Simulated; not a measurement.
# Y2F2O2, r2SCAN: a self-consistent calculation at fixed positions

Program: an electronic-structure code (development build), plane waves with its own PAW datasets. The cell is strained, with displaced atoms. It was generated, and needn't be a real material.

## Input

Lengths are in Å, energies in eV and positions fractional. Keys for the starting density, mixing and convergence are left out.

```yaml
crystal:
  lattice:
    - [3.776687, 0.01322, 0.02684]
    - [-1.876895, 3.214785, -0.03687]
    - [-1.840018, 1.022284, 6.385791]
  atoms:
    - { symbol: "Y", position: [0.248382, 0.758935, 0.720465] }
    - { symbol: "Y", position: [0.799498, 0.251136, 0.288703] }
    - { symbol: F, position: [0.401586, 0.648453, 0.101856] }
    - { symbol: F, position: [0.6313, 0.312302, 0.886357] }
    - { symbol: O, position: [0.061491, 0.832245, 0.360601] }
    - { symbol: O, position: [0.858448, 0.129634, 0.664534] }
kpoints:
  mp_grid: { grid: [6, 6, 3], shift: [0.5, 0.0, 0.5] }
magnetization:
  spin_polarized: false
scf:
  occupations: { method: fermi_dirac }
  lower_state_search: "off"
hamiltonian:
  pseudopotentials: { kind: paw }
  xc: r2scan
basis:
  ecutwfc: 500
```

## Result

- Free energy: -10488.9944 eV per cell, -1748.1657 eV per atom (its zero depends on the PAW datasets)
- Energy extrapolated to zero smearing: -10488.9944 eV per cell
- Valence electrons: 48
- k-points at the start of the run: 54
- Spin: not polarised

Electrons near each atom are the smooth valence density's integral over a sphere (radii in Å: Y 1.40, F 0.96, O 0.95). The spheres may overlap, only waves up to 11 Å⁻¹ are summed, and the values aren't ionic charges.

| Atom | Electrons |
|---|---|
| Y 1 | 9.12 |
| Y 2 | 9.08 |
| F 3 | 6.77 |
| F 4 | 6.79 |
| O 5 | 5.85 |
| O 6 | 5.83 |

Long-wave Fourier components of the smooth valence density, as the integral over the cell of the density times exp(-iG·r), in electrons:

| h k l | d, Å | Re | Im |
|---|---|---|---|
| 0 0 1 | 6.406 | 0.04 | 1.08 |
| 1 0 0 | 3.224 | 0.81 | 2.59 |
| 0 0 2 | 3.203 | -11.0 | 1.26 |
| 1 -1 -1 | 3.192 | -0.47 | 3.94 |
| 0 1 0 | 3.184 | 0.43 | 0.00 |
| 1 -1 0 | 3.095 | -13.0 | 1.77 |
| 1 0 -1 | 3.089 | -12.6 | 1.62 |
| 0 1 1 | 3.041 | -5.81 | 1.02 |
| 1 0 1 | 2.708 | -9.95 | -2.29 |
| 0 1 -1 | 2.693 | -9.07 | -2.57 |
| 1 -1 -2 | 2.667 | -8.73 | 0.23 |
| 1 -1 1 | 2.505 | 1.20 | -1.70 |
| 1 0 -2 | 2.484 | 0.90 | -3.66 |
| 0 1 2 | 2.451 | 2.84 | 1.39 |

This state isn't known to be the ground state.
